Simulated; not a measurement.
# SrPt3Al2, a composed functional: a self-consistent calculation at fixed positions

Program: an electronic-structure code (development build), plane waves with its own PAW datasets. The cell is a known structure type with other elements put in, at an estimated volume, with no exact symmetry. It was generated, and needn't be a real material.

## Input

Lengths are in Å, energies in eV and positions fractional. Keys for the starting density, mixing and convergence are left out.

```yaml
crystal:
  lattice:
    - [5.73526218, 0.00560977, 0.03848578]
    - [-2.86277238, 4.86529806, -0.06349586]
    - [0.02646286, -0.0351361, 3.88484093]
  atoms:
    - { symbol: Sr, position: [0.020403, 0.968205, 0.05455] }
    - { symbol: Pt, position: [0.489876, 0.019462, 0.468264] }
    - { symbol: Pt, position: [0.537765, 0.522158, 0.517759] }
    - { symbol: Pt, position: [0.005227, 0.449774, 0.567258] }
    - { symbol: Al, position: [0.709497, 0.384377, 0.062781] }
    - { symbol: Al, position: [0.280785, 0.655919, 0.025206] }
kpoints:
  mp_grid: { grid: [4, 4, 5], shift: [0.0, 0.5, 0.0] }
magnetization:
  spin_polarized: false
scf:
  occupations: { method: fermi_dirac }
  lower_state_search: "off"
hamiltonian:
  pseudopotentials: { kind: paw }
  xc: { exchange: rpbe, correlation: pbe }
basis:
  ecutwfc: 420
```

## Result

- Free energy: -42246.3711 eV per cell, -7041.0619 eV per atom (its zero depends on the PAW datasets)
- Energy extrapolated to zero smearing: -42246.3364 eV per cell
- Valence electrons: 70
- k-points at the start of the run: 40
- Spin: not polarised

Electrons near each atom are the smooth valence density's integral over a sphere (radii in Å: Sr 1.40, Pt 1.40, Al 1.40). The spheres may overlap, only waves up to 11 Å⁻¹ are summed, and the values aren't ionic charges.

| Atom | Electrons |
|---|---|
| Sr 1 | 8.15 |
| Pt 2 | 17.13 |
| Pt 3 | 17.11 |
| Pt 4 | 17.28 |
| Al 5 | 2.83 |
| Al 6 | 2.68 |

Long-wave Fourier components of the smooth valence density, as its integral over the cell times exp(-iG·r), in electrons:

| h k l | d, Å | Re | Im |
|---|---|---|---|
| 1 0 0 | 4.946 | -8.04 | 1.12 |
| 1 -1 0 | 4.936 | -8.90 | -1.76 |
| 0 1 0 | 4.867 | -9.13 | -2.64 |
| 0 0 1 | 3.884 | -30.2 | 1.55 |
| 1 -1 1 | 3.084 | 10.3 | -4.09 |
| 0 1 -1 | 3.063 | 12.2 | 13.0 |
| 1 0 1 | 3.058 | 15.3 | 1.99 |
| 1 0 -1 | 3.051 | 15.9 | -6.30 |
| 1 -1 -1 | 3.022 | 15.1 | 0.40 |
| 0 1 1 | 3.010 | 14.4 | -5.16 |
| 2 -1 0 | 2.867 | -4.88 | 8.21 |
| 1 1 0 | 2.827 | -5.77 | -5.78 |
| 1 -2 0 | 2.822 | -7.60 | -11.7 |
| 2 0 0 | 2.473 | 28.4 | -4.45 |

This state isn't known to be the ground state.
